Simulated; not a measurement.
# Cu2S2Ni2O2, PBE +U: a self-consistent calculation at fixed positions

Program: an electronic-structure code (development build), plane waves with its own PAW datasets. The cell is a known structure type with other elements put in, at an estimated volume. It was generated, and needn't be a real material.

## Input

Lengths are in Å, energies in eV and positions fractional. Keys for the starting density, mixing and convergence are left out.

```yaml
crystal:
  lattice:
    - [3.75916764, 0.0, 0.0]
    - [0.0, 3.75916764, 0.0]
    - [0.0, 0.0, 8.50310144]
  atoms:
    - { symbol: Cu, position: [0.75, 0.25, 0.5], spin: 1.0 }
    - { symbol: Cu, position: [0.25, 0.75, 0.5], spin: -1.0 }
    - { symbol: S, position: [0.25, 0.25, 0.3442] }
    - { symbol: S, position: [0.75, 0.75, 0.6558] }
    - { symbol: Ni, position: [0.25, 0.75, 0.0], spin: 2.0 }
    - { symbol: Ni, position: [0.75, 0.25, 0.0], spin: -2.0 }
    - { symbol: O, position: [0.25, 0.25, 0.9256] }
    - { symbol: O, position: [0.75, 0.75, 0.0744] }
kpoints:
  mp_grid: { grid: [5, 5, 2], shift: [0.5, 0.5, 0.0] }
magnetization:
  spin_polarized: true
scf:
  occupations: { method: fermi_dirac }
hamiltonian:
  pseudopotentials: { kind: paw }
  xc: pbe
  hubbard:
    projectors: all-electron-ortho-atomic
    sites:
      - { species: Cu, l: d, u: 4.36, j: 0.57 }
      - { species: Ni, l: d, u: 7.3, j: 0.86 }
basis:
  ecutwfc: 420
```

## Result

- Free energy: -27861.5774 eV per cell, -3482.6972 eV per atom (its zero depends on the PAW datasets)
- Energy extrapolated to zero smearing: -27861.4992 eV per cell
- Valence electrons: 98
- k-points at the start of the run: 12
- Spin: collinear
- Total spin moment of the cell: about 0.0 μB

Electrons near each atom are the smooth valence density's integral over a sphere (radii in Å: Cu 1.40, S 1.32, Ni 1.38, O 0.95). The spheres may overlap, only waves up to 11 Å⁻¹ are summed, and the values aren't ionic charges. The spin moments are the program's own, from other spheres that don't overlap.

| Atom | Electrons | Spin moment, μB |
|---|---|---|
| Cu 1 | 18.96 | 0.00 |
| Cu 2 | 18.96 | 0.00 |
| S 3 | 5.31 | 0.00 |
| S 4 | 5.31 | 0.00 |
| Ni 5 | 17.73 | 1.68 |
| Ni 6 | 17.73 | -1.68 |
| O 7 | 5.71 | 0.00 |
| O 8 | 5.71 | 0.00 |

Long-wave Fourier components of the smooth valence density, as its integral over the cell times exp(-iG·r), in electrons:

| h k l | d, Å | Re | Im |
|---|---|---|---|
| 0 0 1 | 8.503 | 2.22 | 0.00 |
| 0 0 2 | 4.252 | 66.5 | 0.00 |
| 0 1 1 | 3.438 | -0.79 | 0.00 |
| 0 1 -1 | 3.438 | 0.79 | 0.00 |
| 1 0 1 | 3.438 | -0.79 | 0.00 |
| 1 0 -1 | 3.438 | 0.79 | 0.00 |
| 0 0 3 | 2.834 | 3.83 | 0.00 |
| 0 1 2 | 2.816 | 11.2 | 0.00 |
| 0 1 -2 | 2.816 | -11.2 | 0.00 |
| 1 0 2 | 2.816 | 11.2 | 0.00 |
| 1 0 -2 | 2.816 | -11.2 | 0.00 |
| 1 1 0 | 2.658 | 40.2 | 0.00 |
| 1 -1 0 | 2.658 | -40.2 | 0.00 |
| 1 1 1 | 2.537 | -7.24 | 0.00 |

This state isn't known to be the ground state.
